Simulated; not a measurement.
# O6Sr2BeW, PBE: a self-consistent calculation at fixed positions

Program: an electronic-structure code (development build), plane waves with its own PAW datasets. The cell is a known structure type with other elements put in, at an estimated volume. It was generated, and needn't be a real material.

## Input

Lengths are in Å, energies in eV and positions fractional. Keys for the starting density, mixing and convergence are left out.

```yaml
crystal:
  lattice:
    - [0.0, 3.949332, 3.949332]
    - [3.949332, 0.0, 3.949332]
    - [3.949332, 3.949332, 0.0]
  atoms:
    - { symbol: O, position: [0.75, 0.25, 0.25] }
    - { symbol: O, position: [0.25, 0.75, 0.25] }
    - { symbol: O, position: [0.25, 0.75, 0.75] }
    - { symbol: O, position: [0.75, 0.25, 0.75] }
    - { symbol: O, position: [0.25, 0.25, 0.75] }
    - { symbol: O, position: [0.75, 0.75, 0.25] }
    - { symbol: Sr, position: [0.25, 0.25, 0.25] }
    - { symbol: Sr, position: [0.75, 0.75, 0.75] }
    - { symbol: Be, position: [0.0, 0.0, 0.0] }
    - { symbol: W, position: [0.5, 0.5, 0.5] }
kpoints:
  mp_grid: { grid: [4, 4, 4], shift: [0.0, 0.0, 0.0] }
magnetization:
  spin_polarized: false
scf:
  occupations: { method: fermi_dirac }
  lower_state_search: "off"
hamiltonian:
  pseudopotentials: { kind: paw }
  xc: pbe
basis:
  ecutwfc: 420
```

## Result

- Free energy: -20981.2964 eV per cell, -2098.1296 eV per atom (its zero depends on the PAW datasets)
- Energy extrapolated to zero smearing: -20981.2964 eV per cell
- Valence electrons: 72
- k-points at the start of the run: 8
- Spin: not polarised

Electrons near each atom are the smooth valence density's integral over a sphere (radii in Å: O 0.95, Sr 1.40, Be 1.31, W 1.40). The spheres may overlap, only waves up to 11 Å⁻¹ are summed, and the values aren't ionic charges.

| Atom | Electrons |
|---|---|
| O 1 | 5.70 |
| O 2 | 5.70 |
| O 3 | 5.70 |
| O 4 | 5.70 |
| O 5 | 5.70 |
| O 6 | 5.70 |
| Sr 7 | 8.03 |
| Sr 8 | 8.03 |
| Be 9 | 2.04 |
| W 10 | 13.08 |

Long-wave Fourier components of the smooth valence density, as its integral over the cell times exp(-iG·r), in electrons:

| h k l | d, Å | Re | Im |
|---|---|---|---|
| 0 1 0 | 4.560 | -9.00 | 0.00 |
| 1 0 0 | 4.560 | -9.00 | 0.00 |
| 1 1 1 | 4.560 | -9.00 | 0.00 |
| 0 0 1 | 4.560 | -9.00 | 0.00 |
| 0 1 1 | 3.949 | 8.03 | 0.00 |
| 1 0 1 | 3.949 | 8.03 | 0.00 |
| 1 1 0 | 3.949 | 8.03 | 0.00 |
| 0 1 -1 | 2.793 | 6.71 | 0.00 |
| 1 0 -1 | 2.793 | 6.71 | 0.00 |
| 1 1 2 | 2.793 | 6.71 | 0.00 |
| 1 2 1 | 2.793 | 6.71 | 0.00 |
| 1 -1 0 | 2.793 | 6.71 | 0.00 |
| 2 1 1 | 2.793 | 6.71 | 0.00 |
| 0 1 2 | 2.381 | -5.11 | 0.00 |

This state isn't known to be the ground state.
